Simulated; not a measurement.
# NaH, a composed functional: a self-consistent calculation at fixed positions

Program: an electronic-structure code (development build), plane waves with its own PAW datasets. The cell is a crystal's, with a point defect. It was generated, and needn't be a real material.

## Input

Lengths are in Å, energies in eV and positions fractional. Keys for the starting density, mixing and convergence are left out.

```yaml
crystal:
  lattice:
    - [-0.081148, 2.536384, 2.591043]
    - [2.637298, -0.078392, 2.588287]
    - [2.526937, 2.423267, 0.031969]
  atoms:
    - { symbol: Na, position: [0.986566, 0.963299, 0.019276] }
    - { symbol: H, position: [0.512624, 0.499604, 0.492946] }
kpoints:
  mp_grid: { grid: [6, 6, 6], shift: [0.0, 0.0, 0.0] }
magnetization:
  spin_polarized: false
scf:
  occupations: { method: fermi_dirac, width: 0.0617 }
  lower_state_search: "off"
hamiltonian:
  pseudopotentials: { kind: paw }
  xc: { exchange: r2scan, correlation: pbe }
basis:
  ecutwfc: 500
```

## Result

- Free energy: -1505.1980 eV per cell, -752.5990 eV per atom (its zero depends on the PAW datasets)
- Energy extrapolated to zero smearing: -1505.1980 eV per cell
- Valence electrons: 10
- k-points at the start of the run: 112
- Spin: not polarised

Electrons near each atom are the smooth valence density's integral over a sphere (radii in Å: Na 1.40, H 0.66). The spheres may overlap, only waves up to 11 Å⁻¹ are summed, and the values aren't ionic charges.

| Atom | Electrons |
|---|---|
| Na 1 | 8.18 |
| H 2 | 0.61 |

Long-wave Fourier components of the smooth valence density, as its integral over the cell times exp(-iG·r), in electrons:

| h k l | d, Å | Re | Im |
|---|---|---|---|
| 1 0 0 | 3.044 | 5.83 | 0.64 |
| 0 1 0 | 3.038 | 5.67 | 1.53 |
| 1 1 1 | 2.917 | 5.67 | 1.30 |
| 0 0 1 | 2.869 | 5.71 | -0.83 |
| 0 1 1 | 2.617 | 6.97 | 0.72 |
| 1 1 0 | 2.573 | 6.63 | 1.88 |
| 1 0 1 | 2.514 | 6.84 | -0.25 |
| 1 -1 0 | 1.884 | 5.44 | -0.78 |
| 1 2 1 | 1.846 | 4.94 | 2.06 |
| 1 0 -1 | 1.824 | 5.22 | 0.97 |
| 2 1 1 | 1.811 | 5.10 | 1.32 |
| 0 1 -1 | 1.786 | 4.92 | 1.66 |
| 1 1 2 | 1.749 | 5.09 | 0.35 |
| 0 2 1 | 1.607 | 3.86 | 1.45 |

This state isn't known to be the ground state.
